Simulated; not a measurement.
# V2O4, PBE +U: a self-consistent calculation at fixed positions

Program: an electronic-structure code (development build), plane waves with its own PAW datasets. The cell is a known structure type with other elements put in, at an estimated volume. It was generated, and needn't be a real material.

## Input

Lengths are in Å, energies in eV and positions fractional. Keys for the starting density, mixing and convergence are left out.

```yaml
crystal:
  lattice:
    - [4.52864357, 0.0, 0.0]
    - [0.0, 4.52864357, 0.0]
    - [0.0, 0.0, 2.97691144]
  atoms:
    - { symbol: V, position: [0.0, 0.0, 0.0], spin: 1.0 }
    - { symbol: V, position: [0.5, 0.5, 0.5], spin: 1.0 }
    - { symbol: O, position: [0.304, 0.304, 0.0] }
    - { symbol: O, position: [0.696, 0.696, 0.0] }
    - { symbol: O, position: [0.804, 0.196, 0.5] }
    - { symbol: O, position: [0.196, 0.804, 0.5] }
kpoints:
  mp_grid: { grid: [4, 4, 6], shift: [0.5, 0.5, 0.5] }
magnetization:
  spin_polarized: true
scf:
  occupations: { method: fermi_dirac }
hamiltonian:
  pseudopotentials: { kind: paw }
  xc: pbe
  hubbard:
    projectors: all-electron-ortho-atomic
    sites: [{ species: V, l: d, u_eff: 3.9 }]
basis:
  ecutwfc: 420
```

## Result

- Free energy: -8091.9484 eV per cell, -1348.6581 eV per atom (its zero depends on the PAW datasets)
- Energy extrapolated to zero smearing: -8091.9481 eV per cell
- Valence electrons: 50
- k-points at the start of the run: 9
- Spin: collinear
- Total spin moment of the cell: about 2.0 μB

Electrons near each atom are the smooth valence density's integral over a sphere (radii in Å: V 1.40, O 0.95). The spheres may overlap, only waves up to 11 Å⁻¹ are summed, and the values aren't ionic charges. The spin moments are the program's own, from other spheres that don't overlap.

| Atom | Electrons | Spin moment, μB |
|---|---|---|
| V 1 | 13.09 | 0.89 |
| V 2 | 13.09 | 0.89 |
| O 3 | 5.76 | -0.06 |
| O 4 | 5.76 | -0.06 |
| O 5 | 5.76 | -0.06 |
| O 6 | 5.76 | -0.06 |

Long-wave Fourier components of the smooth valence density, as its integral over the cell times exp(-iG·r), in electrons:

| h k l | d, Å | Re | Im |
|---|---|---|---|
| 1 1 0 | 3.202 | 19.0 | 0.00 |
| 1 -1 0 | 3.202 | 19.0 | 0.00 |
| 0 1 1 | 2.488 | 8.81 | 0.00 |
| 0 1 -1 | 2.488 | 8.81 | 0.00 |
| 1 0 1 | 2.488 | 8.81 | 0.00 |
| 1 0 -1 | 2.488 | 8.81 | 0.00 |
| 0 2 0 | 2.264 | 1.95 | 0.00 |
| 2 0 0 | 2.264 | 1.95 | 0.00 |
| 1 1 1 | 2.180 | -12.0 | 0.00 |
| 1 1 -1 | 2.180 | -12.0 | 0.00 |
| 1 -1 1 | 2.180 | 12.0 | 0.00 |
| 1 -1 -1 | 2.180 | 12.0 | 0.00 |
| 1 2 0 | 2.025 | 7.50 | 0.00 |
| 1 -2 0 | 2.025 | -7.50 | 0.00 |

This state isn't known to be the ground state.
